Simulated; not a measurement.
# S4Li2Br2, a composed functional: a self-consistent calculation at fixed positions

Program: an electronic-structure code (development build), plane waves with its own PAW datasets. The cell is a known structure type with other elements put in, at an estimated volume. It was generated, and needn't be a real material.

## Input

Lengths are in Å, energies in eV and positions fractional. Keys for the starting density, mixing and convergence are left out.

```yaml
crystal:
  lattice:
    - [1.79161, 3.10316, 0.0]
    - [-1.79161, 3.10316, 0.0]
    - [0.0, 0.0, 13.876778]
  atoms:
    - { symbol: S, position: [0.3333, 0.3334, 0.128] }
    - { symbol: S, position: [0.6666, 0.6667, 0.628] }
    - { symbol: S, position: [0.3333, 0.3334, 0.372] }
    - { symbol: S, position: [0.6667, 0.6667, 0.872] }
    - { symbol: Li, position: [0.0, 0.0, 0.0] }
    - { symbol: Li, position: [0.0, 0.0, 0.5] }
    - { symbol: Br, position: [0.0, 0.0, 0.25] }
    - { symbol: Br, position: [0.0, 0.0, 0.75] }
kpoints:
  mp_grid: { grid: [4, 4, 1], shift: [0, 0, 0] }
magnetization:
  spin_polarized: false
scf:
  occupations: { method: methfessel_paxton, width: 0.0253 }
hamiltonian:
  pseudopotentials: { kind: paw }
  xc:
    exchange: pbe
    correlation: pbe
    exx: { coeff: 0.344, omega: 0.333 }
basis:
  ecutwfc: 420
```

## Result

The hybrid ran on the mesh above. Its free energy and density were then corrected to a 6×6×2 mesh, by adding the change that a PBE run showed between the two meshes.

- Free energy: -9586.0938 eV per cell, -1198.2617 eV per atom (its zero depends on the PAW datasets)
- Valence electrons: 44
- k-points at the start of the run: 7
- Spin: not polarised

Electrons near each atom are the smooth valence density's integral over a sphere (radii in Å: S 1.32, Li 1.40, Br 1.40). The spheres may overlap, only waves up to 11 Å⁻¹ are summed, and the values aren't ionic charges.

| Atom | Electrons |
|---|---|
| S 1 | 5.09 |
| S 2 | 5.09 |
| S 3 | 5.09 |
| S 4 | 5.09 |
| Li 5 | 2.54 |
| Li 6 | 2.54 |
| Br 7 | 5.91 |
| Br 8 | 5.91 |

Long-wave Fourier components of the smooth valence density, as its integral over the cell times exp(-iG·r), in electrons:

| h k l | d, Å | Re | Im |
|---|---|---|---|
| 0 0 2 | 6.938 | -7.19 | 0.00 |
| 0 0 4 | 3.469 | -2.06 | 0.00 |
| 1 0 0 | 3.103 | 3.94 | 0.00 |
| 1 1 0 | 3.103 | 3.94 | 0.00 |
| 0 1 0 | 3.103 | 3.93 | 0.00 |
| 1 0 1 | 3.028 | -6.46 | 0.00 |
| 1 0 -1 | 3.028 | 6.46 | 0.00 |
| 1 1 1 | 3.028 | 6.46 | 0.00 |
| 1 1 -1 | 3.028 | -6.46 | 0.00 |
| 0 1 1 | 3.028 | -6.45 | 0.00 |
| 0 1 -1 | 3.028 | 6.45 | 0.00 |
| 1 0 2 | 2.833 | -1.10 | 0.00 |
| 1 0 -2 | 2.833 | -1.10 | 0.00 |
| 1 1 2 | 2.833 | -1.10 | 0.00 |

This state isn't known to be the ground state.
